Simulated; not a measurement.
# Sn2Er2Pt4, PBE: a self-consistent calculation at fixed positions

Program: an electronic-structure code (development build), plane waves with its own PAW datasets. The cell is strained, with displaced atoms. It was generated, and needn't be a real material.

## Input

Lengths are in Å, energies in eV and positions fractional. Keys for the starting density, mixing and convergence are left out.

```yaml
crystal:
  lattice:
    - [2.263391, 3.904506, -0.009724]
    - [-2.254259, 3.899233, -0.006648]
    - [-0.006113, -0.018785, 8.962089]
  atoms:
    - { symbol: Sn, position: [0.994281, 0.039703, 0.004365], spin: 0.0 }
    - { symbol: Sn, position: [0.022121, 0.977926, 0.48687], spin: 0.0 }
    - { symbol: Er, position: [0.358802, 0.325355, 0.250648], spin: 3.0 }
    - { symbol: Er, position: [0.733062, 0.695774, 0.75879], spin: -3.0 }
    - { symbol: Pt, position: [0.273334, 0.378751, 0.592473], spin: 0.0 }
    - { symbol: Pt, position: [0.644529, 0.602032, 0.070525], spin: 0.0 }
    - { symbol: Pt, position: [0.31511, 0.319273, 0.899617], spin: 0.0 }
    - { symbol: Pt, position: [0.646434, 0.698496, 0.406019], spin: 0.0 }
kpoints:
  mp_grid: { grid: [5, 5, 2], shift: [0.5, 0.0, 0.0] }
magnetization:
  spin_polarized: true
scf:
  occupations: { method: fermi_dirac }
hamiltonian:
  pseudopotentials: { kind: paw }
  xc: pbe
basis:
  ecutwfc: 420
```

## Result

- Free energy: -86319.6998 eV per cell, -10789.9625 eV per atom (its zero depends on the PAW datasets)
- Energy extrapolated to zero smearing: -86319.5398 eV per cell
- Valence electrons: 144
- k-points at the start of the run: 26
- Spin: collinear
- Total spin moment of the cell: about -0.1 μB

Electrons near each atom are the smooth valence density's integral over a sphere (radii in Å: Sn 1.40, Er 1.40, Pt 1.40). The spheres may overlap, only waves up to 11 Å⁻¹ are summed, and the values aren't ionic charges. The spin moments are the program's own, from other spheres that don't overlap.

| Atom | Electrons | Spin moment, μB |
|---|---|---|
| Sn 1 | 12.71 | 0.00 |
| Sn 2 | 12.52 | 0.00 |
| Er 3 | 20.01 | 2.62 |
| Er 4 | 20.15 | -2.65 |
| Pt 5 | 17.15 | -0.01 |
| Pt 6 | 17.29 | 0.00 |
| Pt 7 | 17.20 | -0.01 |
| Pt 8 | 17.11 | 0.01 |

Long-wave Fourier components of the smooth valence density, as its integral over the cell times exp(-iG·r), in electrons:

| h k l | d, Å | Re | Im |
|---|---|---|---|
| 0 0 1 | 8.962 | 1.85 | 1.15 |
| 0 0 2 | 4.481 | 10.1 | 5.92 |
| 1 0 0 | 3.914 | -16.1 | -1.65 |
| 0 1 0 | 3.906 | -24.0 | -0.86 |
| 1 1 0 | 3.902 | -26.0 | 2.48 |
| 1 0 -1 | 3.591 | 1.89 | -6.79 |
| 1 1 -1 | 3.583 | 5.27 | 8.04 |
| 1 0 1 | 3.582 | -8.10 | 15.4 |
| 0 1 -1 | 3.582 | 5.08 | -7.16 |
| 0 1 1 | 3.579 | -10.9 | -8.39 |
| 1 1 1 | 3.572 | 3.70 | -20.3 |
| 0 0 3 | 2.987 | 1.23 | -2.66 |
| 1 0 -2 | 2.953 | 20.8 | 0.51 |
| 1 1 -2 | 2.949 | 26.8 | -5.34 |

This state isn't known to be the ground state. An open f shell has many self-consistent states, and a run often ends in a higher one.
